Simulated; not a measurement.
# Pd2Sc3, PBE: a self-consistent calculation at fixed positions

Program: an electronic-structure code (development build), plane waves with its own PAW datasets. The cell is a crystal's, with a point defect. It was generated, and needn't be a real material.

## Input

Lengths are in Å, energies in eV and positions fractional. Keys for the starting density, mixing and convergence are left out.

```yaml
crystal:
  lattice:
    - [0.117291, 0.017882, 5.05693]
    - [3.260125, -3.254928, 2.589905]
    - [3.138242, 3.250337, -2.444923]
  atoms:
    - { symbol: Pd, position: [0.238118, 0.008835, 0.994258] }
    - { symbol: Pd, position: [0.734417, 0.017276, 0.998951] }
    - { symbol: Sc, position: [0.658918, 0.506351, 0.828543] }
    - { symbol: Sc, position: [0.166271, 0.177815, 0.503363] }
    - { symbol: Sc, position: [0.331629, 0.500316, 0.169362] }
kpoints:
  mp_grid: { grid: [5, 4, 4], shift: [0.5, 0.5, 0.5] }
magnetization:
  spin_polarized: false
scf:
  occupations: { method: fermi_dirac }
  lower_state_search: "off"
hamiltonian:
  pseudopotentials: { kind: paw }
  xc: pbe
basis:
  ecutwfc: 420
```

## Result

- Free energy: -20353.9316 eV per cell, -4070.7863 eV per atom (its zero depends on the PAW datasets)
- Energy extrapolated to zero smearing: -20353.8287 eV per cell
- Valence electrons: 69
- k-points at the start of the run: 40
- Spin: not polarised

Electrons near each atom are the smooth valence density's integral over a sphere (radii in Å: Pd 1.40, Sc 1.40). The spheres may overlap, only waves up to 11 Å⁻¹ are summed, and the values aren't ionic charges.

| Atom | Electrons |
|---|---|
| Pd 1 | 17.60 |
| Pd 2 | 17.58 |
| Sc 3 | 9.70 |
| Sc 4 | 9.57 |
| Sc 5 | 9.71 |

Long-wave Fourier components of the smooth valence density, as its integral over the cell times exp(-iG·r), in electrons:

| h k l | d, Å | Re | Im |
|---|---|---|---|
| 0 1 0 | 4.570 | 16.5 | -9.55 |
| 0 0 1 | 4.562 | 29.2 | 0.87 |
| 1 1 0 | 4.056 | 3.83 | -6.31 |
| 1 0 0 | 4.008 | -4.41 | -6.86 |
| 1 1 -1 | 3.981 | -3.81 | 6.38 |
| 1 0 -1 | 3.879 | 2.91 | 6.49 |
| 0 1 -1 | 3.261 | 15.3 | 3.47 |
| 0 1 1 | 3.197 | 14.9 | 4.49 |
| 1 0 1 | 2.547 | -13.4 | 4.25 |
| 1 1 1 | 2.543 | 14.6 | 4.50 |
| 1 2 0 | 2.539 | -9.85 | 0.71 |
| 1 2 -1 | 2.536 | 11.8 | -0.75 |
| 2 1 -1 | 2.526 | -3.57 | -1.27 |
| 1 -1 0 | 2.504 | 10.3 | 0.53 |

This state isn't known to be the ground state.
